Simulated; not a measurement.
# CeIn5Co, PBE: a self-consistent calculation at fixed positions

Program: an electronic-structure code (development build), plane waves with its own PAW datasets. The cell matches entry 1524640 of the Crystallography Open Database, at 1.049 times its volume per atom.

## Input

Lengths are in Å, energies in eV and positions fractional. Keys for the starting density, mixing and convergence are left out.

```yaml
crystal:
  lattice:
    - [4.67484713, 0.0, 0.0]
    - [0.0, 4.67484713, 0.0]
    - [0.0, 0.0, 7.66101877]
  atoms:
    - { symbol: Ce, position: [0.0, 0.0, 0.0] }
    - { symbol: In, position: [0.0, 0.5, 0.3103] }
    - { symbol: In, position: [0.5, 0.0, 0.3103] }
    - { symbol: In, position: [0.0, 0.5, 0.6897] }
    - { symbol: In, position: [0.5, 0.0, 0.6897] }
    - { symbol: Co, position: [0.0, 0.0, 0.5] }
    - { symbol: In, position: [0.5, 0.5, 0.0] }
kpoints:
  mp_grid: { grid: [4, 4, 3], shift: [0.0, 0.0, 0.5] }
magnetization:
  spin_polarized: true
scf:
  occupations: { method: fermi_dirac }
hamiltonian:
  pseudopotentials: { kind: paw }
  xc: pbe
basis:
  ecutwfc: 420
```

## Result

- Free energy: -39692.8245 eV per cell, -5670.4035 eV per atom (its zero depends on the PAW datasets)
- Energy extrapolated to zero smearing: -39692.6940 eV per cell
- Valence electrons: 94
- k-points at the start of the run: 12
- Spin: collinear
- Total spin moment of the cell: about 0.7 μB

Electrons near each atom are the smooth valence density's integral over a sphere (radii in Å: Ce 1.40, In 1.40, Co 1.39). The spheres may overlap, only waves up to 11 Å⁻¹ are summed, and the values aren't ionic charges. The spin moments are the program's own, from other spheres that don't overlap.

| Atom | Electrons | Spin moment, μB |
|---|---|---|
| Ce 1 | 9.39 | 0.67 |
| In 2 | 11.49 | 0.00 |
| In 3 | 11.49 | 0.00 |
| In 4 | 11.49 | 0.00 |
| In 5 | 11.49 | 0.00 |
| Co 6 | 16.53 | -0.10 |
| In 7 | 11.45 | 0.02 |

Long-wave Fourier components of the smooth valence density, as its integral over the cell times exp(-iG·r), in electrons:

| h k l | d, Å | Re | Im |
|---|---|---|---|
| 0 0 1 | 7.661 | -11.6 | 0.00 |
| 0 1 0 | 4.675 | 12.7 | 0.00 |
| 1 0 0 | 4.675 | 12.7 | 0.00 |
| 0 1 1 | 3.991 | -16.9 | 0.00 |
| 0 1 -1 | 3.991 | -16.9 | 0.00 |
| 1 0 1 | 3.991 | -16.9 | 0.00 |
| 1 0 -1 | 3.991 | -16.9 | 0.00 |
| 0 0 2 | 3.830 | 3.25 | 0.00 |
| 1 1 0 | 3.306 | -6.11 | 0.00 |
| 1 -1 0 | 3.306 | -6.11 | 0.00 |
| 1 1 1 | 3.035 | 10.8 | 0.00 |
| 1 1 -1 | 3.035 | 10.8 | 0.00 |
| 1 -1 1 | 3.035 | 10.8 | 0.00 |
| 1 -1 -1 | 3.035 | 10.8 | 0.00 |

This state isn't known to be the ground state. An open f shell has many self-consistent states, and a run often ends in a higher one.
